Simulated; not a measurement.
# Sr4Ga2Cl8, r2SCAN: a self-consistent calculation at fixed positions

Program: an electronic-structure code (development build), plane waves with its own PAW datasets. The cell is a known structure type with other elements put in, then strained and with its atoms displaced. It was generated, and needn't be a real material.

## Input

Lengths are in Å, energies in eV and positions fractional. Keys for the starting density, mixing and convergence are left out.

```yaml
crystal:
  lattice:
    - [-10.155081, 0.373228, -0.069634]
    - [0.218138, -5.040834, 3.921164]
    - [-0.167584, 5.02058, 3.892331]
  atoms:
    - { symbol: Sr, position: [0.009115, 0.213958, 0.211071] }
    - { symbol: Sr, position: [0.497795, 0.209522, 0.20513] }
    - { symbol: Sr, position: [0.745787, 0.482021, 0.872124] }
    - { symbol: Sr, position: [0.24387, 0.864409, 0.492728] }
    - { symbol: Ga, position: [0.753764, 0.905884, 0.449955] }
    - { symbol: Ga, position: [0.259201, 0.450772, 0.908338] }
    - { symbol: Cl, position: [0.932536, 0.117297, 0.653774] }
    - { symbol: Cl, position: [0.05757, 0.637803, 0.092155] }
    - { symbol: Cl, position: [0.557908, 0.095941, 0.654192] }
    - { symbol: Cl, position: [0.443169, 0.639707, 0.089108] }
    - { symbol: Cl, position: [0.7522, 0.486208, 0.377892] }
    - { symbol: Cl, position: [0.246211, 0.401114, 0.517944] }
    - { symbol: Cl, position: [0.757561, 0.944584, 0.090102] }
    - { symbol: Cl, position: [0.252245, 0.074122, 0.948061] }
kpoints:
  mp_grid: { grid: [2, 3, 3], shift: [0.5, 0.5, 0.0] }
magnetization:
  spin_polarized: false
scf:
  occupations: { method: cold, width: 0.0195 }
  lower_state_search: "off"
hamiltonian:
  pseudopotentials: { kind: paw }
  xc: r2scan
total_charge: 1
basis:
  ecutwfc: 500
```

## Result

- Free energy: -30499.2436 eV per cell, -2178.5174 eV per atom (its zero depends on the PAW datasets)
- Energy extrapolated to zero smearing: -30499.2435 eV per cell
- Valence electrons: 121
- k-points at the start of the run: 9
- Spin: not polarised

Electrons near each atom are the smooth valence density's integral over a sphere (radii in Å: Sr 1.40, Ga 1.40, Cl 1.28). The spheres may overlap, only waves up to 11 Å⁻¹ are summed, and the values aren't ionic charges.

| Atom | Electrons |
|---|---|
| Sr 1 | 7.92 |
| Sr 2 | 7.95 |
| Sr 3 | 7.90 |
| Sr 4 | 7.92 |
| Ga 5 | 11.97 |
| Ga 6 | 12.02 |
| Cl 7 | 6.25 |
| Cl 8 | 6.23 |
| Cl 9 | 6.22 |
| Cl 10 | 6.25 |
| Cl 11 | 6.24 |
| Cl 12 | 6.26 |
| Cl 13 | 6.29 |
| Cl 14 | 6.29 |

Long-wave Fourier components of the smooth valence density, as its integral over the cell times exp(-iG·r), in electrons:

| h k l | d, Å | Re | Im |
|---|---|---|---|
| 1 0 0 | 10.133 | -0.06 | -0.21 |
| 0 1 0 | 6.180 | 1.50 | -10.1 |
| 0 0 1 | 6.152 | 4.15 | -8.44 |
| 1 -1 0 | 5.414 | 5.85 | 13.1 |
| 1 0 1 | 5.344 | 5.78 | -14.0 |
| 1 0 -1 | 5.177 | -8.73 | -12.0 |
| 1 1 0 | 5.149 | -5.22 | 13.3 |
| 2 0 0 | 5.066 | -28.2 | 1.25 |
| 0 1 -1 | 5.020 | -23.2 | -0.37 |
| 1 -1 1 | 4.639 | 2.40 | -1.98 |
| 1 1 -1 | 4.370 | -1.26 | -1.20 |
| 2 -1 0 | 4.031 | 6.41 | 13.1 |
| 2 0 1 | 3.981 | 7.25 | -11.5 |
| 0 1 1 | 3.906 | -14.6 | -7.97 |

This state isn't known to be the ground state.
